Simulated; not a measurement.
# O8Rb4Sm4, r2SCAN: a self-consistent calculation at fixed positions

Program: an electronic-structure code (development build), plane waves with its own PAW datasets. The cell is a slab in vacuum. It was generated, and needn't be a real material.

## Input

Lengths are in Å, energies in eV and positions fractional. Keys for the starting density, mixing and convergence are left out.

```yaml
crystal:
  lattice:
    - [6.924031, 0.0, 0.0]
    - [-0.828608, -3.442453, 0.0]
    - [0.0, 0.0, 21.6825]
  atoms:
    - { symbol: O, position: [0.610965, 0.607693, 0.114247] }
    - { symbol: O, position: [0.472677, 0.042873, 0.251231] }
    - { symbol: O, position: [0.41455, 0.472288, 0.398224] }
    - { symbol: O, position: [0.372935, 0.97707, 0.52815] }
    - { symbol: O, position: [0.30635, 0.019842, 0.059734] }
    - { symbol: O, position: [0.233778, 0.401101, 0.198949] }
    - { symbol: O, position: [0.168353, 0.882625, 0.334611] }
    - { symbol: O, position: [0.077624, 0.320036, 0.464856] }
    - { symbol: Rb, position: [0.933846, 0.267401, 0.09314] }
    - { symbol: Rb, position: [0.849621, 0.713287, 0.228531] }
    - { symbol: Rb, position: [0.814892, 0.202786, 0.358654] }
    - { symbol: Rb, position: [0.723008, 0.611475, 0.502845] }
    - { symbol: Sm, position: [0.503058, 0.584293, 0.014648] }
    - { symbol: Sm, position: [0.39077, 0.003737, 0.150476] }
    - { symbol: Sm, position: [0.319698, 0.46851, 0.298682] }
    - { symbol: Sm, position: [0.232108, 0.907414, 0.436114] }
kpoints:
  mp_grid: { grid: [3, 5, 1], shift: [0.0, 0.5, 0.0] }
magnetization:
  spin_polarized: false
scf:
  occupations: { method: gaussian, width: 0.256 }
  lower_state_search: standard
hamiltonian:
  pseudopotentials: { kind: paw }
  xc: r2scan
basis:
  ecutwfc: 500
```

## Result

- Free energy: -50687.4206 eV per cell, -3167.9638 eV per atom (its zero depends on the PAW datasets)
- Energy extrapolated to zero smearing: -50687.0467 eV per cell
- Valence electrons: 148
- k-points at the start of the run: 8
- Spin: not polarised

Electrons near each atom are the smooth valence density's integral over a sphere (radii in Å: O 0.95, Rb 1.40, Sm 1.40). The spheres may overlap, only waves up to 11 Å⁻¹ are summed, and the values aren't ionic charges.

| Atom | Electrons |
|---|---|
| O 1 | 5.67 |
| O 2 | 5.70 |
| O 3 | 5.67 |
| O 4 | 5.44 |
| O 5 | 5.71 |
| O 6 | 5.70 |
| O 7 | 5.76 |
| O 8 | 5.67 |
| Rb 9 | 7.51 |
| Rb 10 | 7.49 |
| Rb 11 | 7.50 |
| Rb 12 | 7.47 |
| Sm 13 | 13.78 |
| Sm 14 | 13.99 |
| Sm 15 | 14.02 |
| Sm 16 | 14.02 |

Long-wave Fourier components of the smooth valence density, as the integral over the cell of the density times exp(-iG·r), in electrons:

| h k l | d, Å | Re | Im |
|---|---|---|---|
| 0 0 1 | 21.683 | -7.94 | -82.4 |
| 0 0 2 | 10.841 | 14.3 | -1.84 |
| 0 0 3 | 7.228 | -6.39 | -23.3 |
| 1 0 0 | 6.732 | -28.7 | -35.2 |
| 1 0 1 | 6.429 | -40.5 | 23.2 |
| 1 0 -1 | 6.429 | 6.38 | -1.02 |
| 1 0 2 | 5.719 | 3.69 | 14.5 |
| 1 0 -2 | 5.719 | -15.7 | -10.2 |
| 0 0 4 | 5.421 | 9.67 | -3.81 |
| 1 0 3 | 4.926 | -11.6 | -2.64 |
| 1 0 -3 | 4.926 | 1.52 | 1.70 |
| 0 0 5 | 4.337 | -6.90 | -7.79 |
| 1 0 4 | 4.222 | -2.23 | 7.07 |
| 1 0 -4 | 4.222 | -13.3 | -6.52 |

This state isn't known to be the ground state. Spin polarisation was switched off, and a magnetic state may lie much lower.
